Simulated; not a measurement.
# Cu2Sb2Sr2, r2SCAN: a self-consistent calculation at fixed positions

Program: an electronic-structure code (development build), plane waves with its own PAW datasets. The cell is a known structure type with other elements put in, at an estimated volume. It was generated, and needn't be a real material.

## Input

Lengths are in Å, energies in eV and positions fractional. Keys for the starting density, mixing and convergence are left out.

```yaml
crystal:
  lattice:
    - [2.313805, 4.007625, 0.0]
    - [-2.313805, 4.007625, 0.0]
    - [0.0, 0.0, 8.291217]
  atoms:
    - { symbol: Cu, position: [0.0, 0.0, 0.0] }
    - { symbol: Cu, position: [0.0, 0.0, 0.5] }
    - { symbol: Sb, position: [0.3333, 0.3334, 0.75] }
    - { symbol: Sb, position: [0.6666, 0.6667, 0.25] }
    - { symbol: Sr, position: [0.3333, 0.3334, 0.25] }
    - { symbol: Sr, position: [0.6666, 0.6667, 0.75] }
kpoints:
  mp_grid: { grid: [5, 5, 2], shift: [0.0, 0.0, 0.5] }
magnetization:
  spin_polarized: false
scf:
  occupations: { method: fermi_dirac }
  lower_state_search: "off"
hamiltonian:
  pseudopotentials: { kind: paw }
  xc: r2scan
basis:
  ecutwfc: 500
```

## Result

- Free energy: -33366.9262 eV per cell, -5561.1544 eV per atom (its zero depends on the PAW datasets)
- Energy extrapolated to zero smearing: -33366.8911 eV per cell
- Valence electrons: 88
- k-points at the start of the run: 9
- Spin: not polarised

Electrons near each atom are the smooth valence density's integral over a sphere (radii in Å: Cu 1.40, Sb 1.40, Sr 1.40). The spheres may overlap, only waves up to 11 Å⁻¹ are summed, and the values aren't ionic charges.

| Atom | Electrons |
|---|---|
| Cu 1 | 18.06 |
| Cu 2 | 18.06 |
| Sb 3 | 13.32 |
| Sb 4 | 13.32 |
| Sr 5 | 8.33 |
| Sr 6 | 8.33 |

Long-wave Fourier components of the smooth valence density, as the integral over the cell of the density times exp(-iG·r), in electrons:

| h k l | d, Å | Re | Im |
|---|---|---|---|
| 0 0 2 | 4.146 | -2.50 | 0.00 |
| 0 1 0 | 4.008 | 15.4 | 0.01 |
| 1 0 0 | 4.008 | 15.4 | -0.01 |
| 1 1 0 | 4.008 | 15.4 | 0.00 |
| 0 1 1 | 3.608 | 8.06 | 0.00 |
| 0 1 -1 | 3.608 | -8.06 | 0.00 |
| 1 0 1 | 3.608 | 8.06 | 0.00 |
| 1 0 -1 | 3.608 | -8.06 | 0.00 |
| 1 1 1 | 3.608 | -8.07 | 0.00 |
| 1 1 -1 | 3.608 | 8.07 | 0.00 |
| 0 1 2 | 2.881 | 41.7 | 0.00 |
| 0 1 -2 | 2.881 | 41.7 | 0.00 |
| 1 0 2 | 2.881 | 41.7 | 0.00 |
| 1 0 -2 | 2.881 | 41.7 | 0.00 |

This state isn't known to be the ground state.
